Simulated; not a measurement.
# Co2RbO6Na7, PBE: a self-consistent calculation at fixed positions

Program: an electronic-structure code (development build), plane waves with its own PAW datasets. The cell is strained, with displaced atoms. It was generated, and needn't be a real material.

## Input

Lengths are in Å, energies in eV and positions fractional. Keys for the starting density, mixing and convergence are left out.

```yaml
crystal:
  lattice:
    - [0.024449, 4.132206, 0.026268]
    - [5.355711, -2.035801, -0.06481]
    - [0.294702, -0.063253, -10.486929]
  atoms:
    - { symbol: Co, position: [0.615304, 0.135726, 0.74768] }
    - { symbol: Co, position: [0.417704, 0.822558, 0.246336] }
    - { symbol: Rb, position: [0.937134, 0.993167, 0.987112] }
    - { symbol: O, position: [0.666965, 0.366723, 0.611587] }
    - { symbol: O, position: [0.289552, 0.664084, 0.396069] }
    - { symbol: O, position: [0.292686, 0.623081, 0.098634] }
    - { symbol: O, position: [0.653439, 0.348674, 0.887682] }
    - { symbol: Na, position: [0.279527, 0.601132, 0.885094] }
    - { symbol: Na, position: [0.720292, 0.441853, 0.094093] }
    - { symbol: Na, position: [0.50761, 0.005023, 0.516891] }
    - { symbol: Na, position: [0.854215, 0.73503, 0.717544] }
    - { symbol: Na, position: [0.180664, 0.286099, 0.257993] }
    - { symbol: O, position: [0.414951, 0.838782, 0.725757] }
    - { symbol: O, position: [0.600975, 0.183116, 0.271093] }
    - { symbol: Na, position: [0.290602, 0.463434, 0.597257] }
    - { symbol: Na, position: [0.717162, 0.490959, 0.411782] }
kpoints:
  mp_grid: { grid: [5, 4, 2], shift: [0.0, 0.0, 0.5] }
magnetization:
  spin_polarized: false
scf:
  occupations: { method: fermi_dirac }
  lower_state_search: "off"
hamiltonian:
  pseudopotentials: { kind: paw }
  xc: pbe
basis:
  ecutwfc: 420
```

## Result

- Free energy: -27328.7799 eV per cell, -1708.0487 eV per atom (its zero depends on the PAW datasets)
- Energy extrapolated to zero smearing: -27328.5042 eV per cell
- Valence electrons: 142
- k-points at the start of the run: 20
- Spin: not polarised

Electrons near each atom are the smooth valence density's integral over a sphere (radii in Å: Co 1.39, Rb 1.40, O 0.95, Na 1.40). The spheres may overlap, only waves up to 11 Å⁻¹ are summed, and the values aren't ionic charges.

| Atom | Electrons |
|---|---|
| Co 1 | 17.88 |
| Co 2 | 17.13 |
| Rb 3 | 7.52 |
| O 4 | 5.71 |
| O 5 | 5.65 |
| O 6 | 5.61 |
| O 7 | 5.57 |
| Na 8 | 8.60 |
| Na 9 | 8.58 |
| Na 10 | 8.53 |
| Na 11 | 8.67 |
| Na 12 | 8.66 |
| O 13 | 5.83 |
| O 14 | 5.62 |
| Na 15 | 8.97 |
| Na 16 | 8.64 |

Long-wave Fourier components of the smooth valence density, as its integral over the cell times exp(-iG·r), in electrons:

| h k l | d, Å | Re | Im |
|---|---|---|---|
| 0 0 1 | 10.483 | -4.73 | 3.30 |
| 0 1 0 | 5.364 | -9.47 | 1.55 |
| 0 0 2 | 5.242 | -26.7 | -3.99 |
| 0 1 1 | 4.850 | 6.54 | 7.28 |
| 0 1 -1 | 4.704 | -7.24 | -3.61 |
| 1 0 0 | 3.871 | -40.1 | 3.34 |
| 1 -1 0 | 3.840 | -34.9 | 4.32 |
| 0 1 2 | 3.822 | -19.4 | -0.62 |
| 0 1 -2 | 3.680 | -15.2 | -1.99 |
| 1 -1 -1 | 3.636 | -3.30 | 4.96 |
| 1 0 1 | 3.634 | -5.28 | 0.37 |
| 1 0 -1 | 3.629 | 29.7 | 0.58 |
| 1 -1 1 | 3.577 | 14.4 | 1.51 |
| 0 0 3 | 3.494 | 4.66 | 2.67 |

This state isn't known to be the ground state.
